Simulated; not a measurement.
# O4SrAsLi2, ωPBEh: a self-consistent calculation at fixed positions

Program: an electronic-structure code (development build), plane waves with its own PAW datasets. The cell is a known structure type with other elements put in, at an estimated volume. It was generated, and needn't be a real material.

## Input

Lengths are in Å, energies in eV and positions fractional. Keys for the starting density, mixing and convergence are left out.

```yaml
crystal:
  lattice:
    - [-2.683701, 2.683701, 3.442717]
    - [2.683701, -2.683701, 3.442717]
    - [2.683701, 2.683701, -3.442717]
  atoms:
    - { symbol: O, position: [0.348, 0.348, 0.398] }
    - { symbol: O, position: [0.652, 0.05, 0.0] }
    - { symbol: O, position: [0.95, 0.95, 0.602] }
    - { symbol: O, position: [0.05, 0.652, 0.0] }
    - { symbol: Sr, position: [0.5, 0.5, 0.0] }
    - { symbol: As, position: [0.0, 0.0, 0.0] }
    - { symbol: Li, position: [0.75, 0.25, 0.5] }
    - { symbol: Li, position: [0.25, 0.75, 0.5] }
kpoints:
  mp_grid: { grid: [3, 3, 3], shift: [0, 0, 0] }
magnetization:
  spin_polarized: false
scf:
  occupations: { method: fermi_dirac }
hamiltonian:
  pseudopotentials: { kind: paw }
  xc: wpbeh
basis:
  ecutwfc: 420
```

## Result

The hybrid ran on the mesh above. Its free energy and density were then corrected to a 4×4×5 mesh, by adding the change that a PBE run showed between the two meshes.

- Free energy: -11087.4362 eV per cell, -1385.9295 eV per atom (its zero depends on the PAW datasets)
- Valence electrons: 55
- k-points at the start of the run: 6
- Spin: not polarised

Electrons near each atom are the smooth valence density's integral over a sphere (radii in Å: O 0.95, Sr 1.40, As 1.40, Li 1.40). The spheres may overlap, only waves up to 11 Å⁻¹ are summed, and the values aren't ionic charges.

| Atom | Electrons |
|---|---|
| O 1 | 5.73 |
| O 2 | 5.73 |
| O 3 | 5.73 |
| O 4 | 5.73 |
| Sr 5 | 8.09 |
| As 6 | 15.35 |
| Li 7 | 3.25 |
| Li 8 | 3.25 |

Long-wave Fourier components of the smooth valence density, as its integral over the cell times exp(-iG·r), in electrons:

| h k l | d, Å | Re | Im |
|---|---|---|---|
| 0 1 0 | 4.233 | 9.24 | 0.00 |
| 0 1 -1 | 4.233 | 9.24 | 0.00 |
| 1 0 0 | 4.233 | 9.24 | 0.00 |
| 1 0 -1 | 4.233 | 9.24 | 0.00 |
| 0 0 1 | 3.795 | 14.9 | 0.00 |
| 1 -1 0 | 3.795 | 14.9 | 0.00 |
| 1 1 -1 | 3.443 | 6.07 | 0.00 |
| 1 -1 1 | 2.684 | 3.19 | 0.00 |
| 1 -1 -1 | 2.684 | 3.19 | 0.00 |
| 0 2 -1 | 2.550 | 15.6 | -13.9 |
| 1 1 0 | 2.550 | 15.6 | 13.9 |
| 1 1 -2 | 2.550 | 15.6 | 13.9 |
| 2 0 -1 | 2.550 | 15.6 | -13.9 |
| 0 1 1 | 2.267 | 2.83 | 6.54 |

This state isn't known to be the ground state.
